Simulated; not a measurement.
# Ba2BiYS6, PBEsol with spin-orbit coupling: a self-consistent calculation at fixed positions

Program: an electronic-structure code (development build), plane waves with its own PAW datasets. The cell is a known structure type with other elements put in, at an estimated volume. It was generated, and needn't be a real material.

## Input

Lengths are in Å, energies in eV and positions fractional. Keys for the starting density, mixing and convergence are left out.

```yaml
crystal:
  lattice:
    - [0.0, 4.788926, 4.788926]
    - [4.788926, 0.0, 4.788926]
    - [4.788926, 4.788926, 0.0]
  atoms:
    - { symbol: Ba, position: [0.25, 0.25, 0.25] }
    - { symbol: Ba, position: [0.75, 0.75, 0.75] }
    - { symbol: Bi, position: [0.0, 0.0, 0.0] }
    - { symbol: "Y", position: [0.5, 0.5, 0.5] }
    - { symbol: S, position: [0.754, 0.246, 0.246] }
    - { symbol: S, position: [0.246, 0.754, 0.246] }
    - { symbol: S, position: [0.246, 0.754, 0.754] }
    - { symbol: S, position: [0.754, 0.246, 0.754] }
    - { symbol: S, position: [0.246, 0.246, 0.754] }
    - { symbol: S, position: [0.754, 0.754, 0.246] }
kpoints:
  mp_grid: { grid: [3, 3, 3], shift: [0.0, 0.0, 0.0] }
magnetization:
  noncollinear: true
  spin_orbit: true
scf:
  occupations: { method: fermi_dirac }
hamiltonian:
  pseudopotentials: { kind: paw_fr }
  xc: pbesol
basis:
  ecutwfc: 420
```

## Result

- Free energy: -33132.0911 eV per cell, -3313.2091 eV per atom (its zero depends on the PAW datasets)
- Energy extrapolated to zero smearing: -33132.0733 eV per cell
- Valence electrons: 82
- k-points at the start of the run: 4
- Spin: spinor wavefunctions, with every site's spin moment under 0.01 μB

Electrons near each atom are the smooth valence density's integral over a sphere (radii in Å: Ba 1.40, Bi 1.40, Y 1.40, S 1.32). The spheres may overlap, only waves up to 11 Å⁻¹ are summed, and the values aren't ionic charges.

| Atom | Electrons |
|---|---|
| Ba 1 | 7.33 |
| Ba 2 | 7.33 |
| Bi 3 | 13.46 |
| Y 4 | 9.50 |
| S 5 | 5.56 |
| S 6 | 5.56 |
| S 7 | 5.56 |
| S 8 | 5.56 |
| S 9 | 5.56 |
| S 10 | 5.56 |

Long-wave Fourier components of the smooth valence density, as its integral over the cell times exp(-iG·r), in electrons:

| h k l | d, Å | Re | Im |
|---|---|---|---|
| 0 0 1 | 5.530 | 4.15 | 0.00 |
| 0 1 0 | 5.530 | 4.15 | 0.00 |
| 1 0 0 | 5.530 | 4.15 | 0.00 |
| 1 1 1 | 5.530 | 4.15 | 0.00 |
| 0 1 1 | 4.789 | 15.5 | 0.00 |
| 1 0 1 | 4.789 | 15.5 | 0.00 |
| 1 1 0 | 4.789 | 15.5 | 0.00 |
| 0 1 -1 | 3.386 | 16.6 | 0.00 |
| 1 0 -1 | 3.386 | 16.6 | 0.00 |
| 1 1 2 | 3.386 | 16.6 | 0.00 |
| 1 2 1 | 3.386 | 16.6 | 0.00 |
| 1 -1 0 | 3.386 | 16.6 | 0.00 |
| 2 1 1 | 3.386 | 16.6 | 0.00 |
| 0 1 2 | 2.888 | 2.37 | 0.00 |

This state isn't known to be the ground state.
